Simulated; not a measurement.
# Cr2F6, r2SCAN: a self-consistent calculation at fixed positions

Program: an electronic-structure code (development build), plane waves with its own PAW datasets. The cell matches entry 2102658 of the Crystallography Open Database, at 0.970 times its volume per atom.

## Input

Lengths are in Å, energies in eV and positions fractional. Keys for the starting density, mixing and convergence are left out.

```yaml
crystal:
  lattice:
    - [2.29588439, 1.32552649, 4.34671671]
    - [-2.29588439, 1.32552649, 4.34671671]
    - [0.0, -2.65106289, 4.34671671]
  atoms:
    - { symbol: Cr, position: [0.0, 0.0, 0.0] }
    - { symbol: Cr, position: [0.5, 0.5, 0.5] }
    - { symbol: F, position: [0.91, 0.59, 0.25] }
    - { symbol: F, position: [0.25, 0.91, 0.59] }
    - { symbol: F, position: [0.59, 0.25, 0.91] }
    - { symbol: F, position: [0.09, 0.41, 0.75] }
    - { symbol: F, position: [0.75, 0.09, 0.41] }
    - { symbol: F, position: [0.41, 0.75, 0.09] }
kpoints:
  mp_grid: { grid: [5, 5, 5], shift: [0.0, 0.0, 0.0] }
magnetization:
  spin_polarized: true
scf:
  occupations: { method: fermi_dirac }
hamiltonian:
  pseudopotentials: { kind: paw }
  xc: r2scan
basis:
  ecutwfc: 500
```

## Result

- Free energy: -11630.9627 eV per cell, -1453.8703 eV per atom (its zero depends on the PAW datasets)
- Energy extrapolated to zero smearing: -11630.9627 eV per cell
- Valence electrons: 70
- k-points at the start of the run: 63 (the crystal's symmetry wasn't imposed)
- Spin: collinear
- Total spin moment of the cell: about 0.0 μB

Electrons near each atom are the smooth valence density's integral over a sphere (radii in Å: Cr 1.40, F 0.96). The spheres may overlap, only waves up to 11 Å⁻¹ are summed, and the values aren't ionic charges. The spin moments are the program's own, from other spheres that don't overlap.

| Atom | Electrons | Spin moment, μB |
|---|---|---|
| Cr 1 | 14.74 | -2.31 |
| Cr 2 | 14.74 | 2.31 |
| F 3 | 6.82 | 0.00 |
| F 4 | 6.82 | 0.00 |
| F 5 | 6.82 | 0.00 |
| F 6 | 6.82 | 0.00 |
| F 7 | 6.82 | 0.00 |
| F 8 | 6.82 | 0.00 |

Long-wave Fourier components of the smooth valence density, as its integral over the cell times exp(-iG·r), in electrons:

| h k l | d, Å | Re | Im |
|---|---|---|---|
| 0 1 1 | 3.395 | 20.5 | 0.00 |
| 1 0 1 | 3.395 | 20.5 | 0.00 |
| 1 1 0 | 3.395 | 20.5 | 0.00 |
| 1 1 2 | 2.521 | 15.6 | 0.00 |
| 1 2 1 | 2.521 | 15.6 | 0.00 |
| 2 1 1 | 2.521 | 15.6 | 0.00 |
| 0 1 -1 | 2.296 | 1.50 | 0.00 |
| 1 0 -1 | 2.296 | 1.50 | 0.00 |
| 1 -1 0 | 2.296 | 1.50 | 0.00 |
| 2 2 2 | 2.173 | -11.7 | 0.00 |
| 0 1 2 | 2.030 | 21.1 | 0.00 |
| 1 0 2 | 2.030 | -21.1 | 0.00 |
| 0 2 1 | 2.030 | -21.1 | 0.00 |
| 2 0 1 | 2.030 | 21.1 | 0.00 |

This state isn't known to be the ground state.
